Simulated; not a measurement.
# Fe2Cl2O2, PBE +U with spin-orbit coupling: a self-consistent calculation at fixed positions

Program: an electronic-structure code (development build), plane waves with its own PAW datasets. The cell matches entry 2106381 of the Crystallography Open Database, at 0.981 times its volume per atom.

## Input

Lengths are in Å, energies in eV and positions fractional. Keys for the starting density, mixing and convergence are left out.

```yaml
crystal:
  lattice:
    - [3.755831, 0.0, 0.0]
    - [0.0, 7.86638, 0.0]
    - [0.0, 0.0, 3.280888]
  atoms:
    - { symbol: Fe, position: [0.25, 0.11568, 0.75], spin: 4, spin_axis: [0.0, 0.0, 1.0] }
    - { symbol: Fe, position: [0.75, 0.88432, 0.25], spin: 4, spin_axis: [0.0, 0.0, 1.0] }
    - { symbol: Cl, position: [0.25, 0.33003, 0.25] }
    - { symbol: Cl, position: [0.75, 0.66997, 0.75] }
    - { symbol: O, position: [0.25, 0.95168, 0.25] }
    - { symbol: O, position: [0.75, 0.04832, 0.75] }
kpoints:
  mp_grid: { grid: [5, 3, 6], shift: [0.0, 0.5, 0.0] }
magnetization:
  noncollinear: true
  spin_orbit: true
scf:
  occupations: { method: fermi_dirac, width: 0.0123 }
hamiltonian:
  pseudopotentials: { kind: paw_fr }
  xc: pbe
  hubbard:
    sites: [{ species: Fe, l: d, u_eff: 5.75 }]
    projectors: all-electron-ortho-atomic
basis:
  ecutwfc: 420
```

## Result

- Free energy: -12251.7229 eV per cell, -2041.9538 eV per atom (its zero depends on the PAW datasets)
- Energy extrapolated to zero smearing: -12251.7229 eV per cell
- Valence electrons: 58
- k-points at the start of the run: 90 (the crystal's symmetry wasn't imposed)
- Spin: spinor wavefunctions
- Total spin moment of the cell: about (0.0, 0.0, 0.0) μB

Electrons near each atom are the smooth valence density's integral over a sphere (radii in Å: Fe 1.40, Cl 1.28, O 0.95). The spheres may overlap, only waves up to 11 Å⁻¹ are summed, and the values aren't ionic charges. The spin moments are the program's own, under a smooth weight round each atom that overlaps its neighbours', so an atom can show some of a neighbour's spin and they needn't add up to the total.

| Atom | Electrons | Spin moment (x, y, z), μB |
|---|---|---|
| Fe 1 | 15.66 | 4.00, 0.00, 0.02 |
| Fe 2 | 15.66 | -4.00, 0.00, 0.02 |
| Cl 3 | 6.27 | 0.22, 0.00, 0.00 |
| Cl 4 | 6.27 | -0.22, 0.00, 0.00 |
| O 5 | 5.77 | -0.14, 0.00, 0.00 |
| O 6 | 5.77 | 0.14, 0.00, 0.00 |

Eigenvalues of the Hubbard occupation matrices (spin and orbital together):

- Fe 1 3d: 0.06 0.08 0.09 0.28 0.32 0.99 0.99 1.00 1.00 1.00
- Fe 2 3d: 0.06 0.08 0.09 0.28 0.32 0.99 0.99 1.00 1.00 1.00

Long-wave Fourier components of the smooth valence density, as its integral over the cell times exp(-iG·r), in electrons:

| h k l | d, Å | Re | Im |
|---|---|---|---|
| 0 1 0 | 7.866 | 27.2 | 0.00 |
| 0 2 0 | 3.933 | 6.25 | 0.00 |
| 1 1 0 | 3.389 | -19.9 | 0.00 |
| 1 -1 0 | 3.389 | 19.9 | 0.00 |
| 0 1 1 | 3.028 | 11.2 | 0.00 |
| 0 1 -1 | 3.028 | -11.2 | 0.00 |
| 1 2 0 | 2.716 | -11.1 | 0.00 |
| 1 -2 0 | 2.716 | 11.1 | 0.00 |
| 0 3 0 | 2.622 | -1.11 | 0.00 |
| 0 2 1 | 2.519 | 28.8 | 0.00 |
| 0 2 -1 | 2.519 | -28.8 | 0.00 |
| 1 0 1 | 2.471 | 6.96 | 0.00 |
| 1 0 -1 | 2.471 | -6.96 | 0.00 |
| 1 1 1 | 2.357 | 9.29 | 0.00 |

This state isn't known to be the ground state.
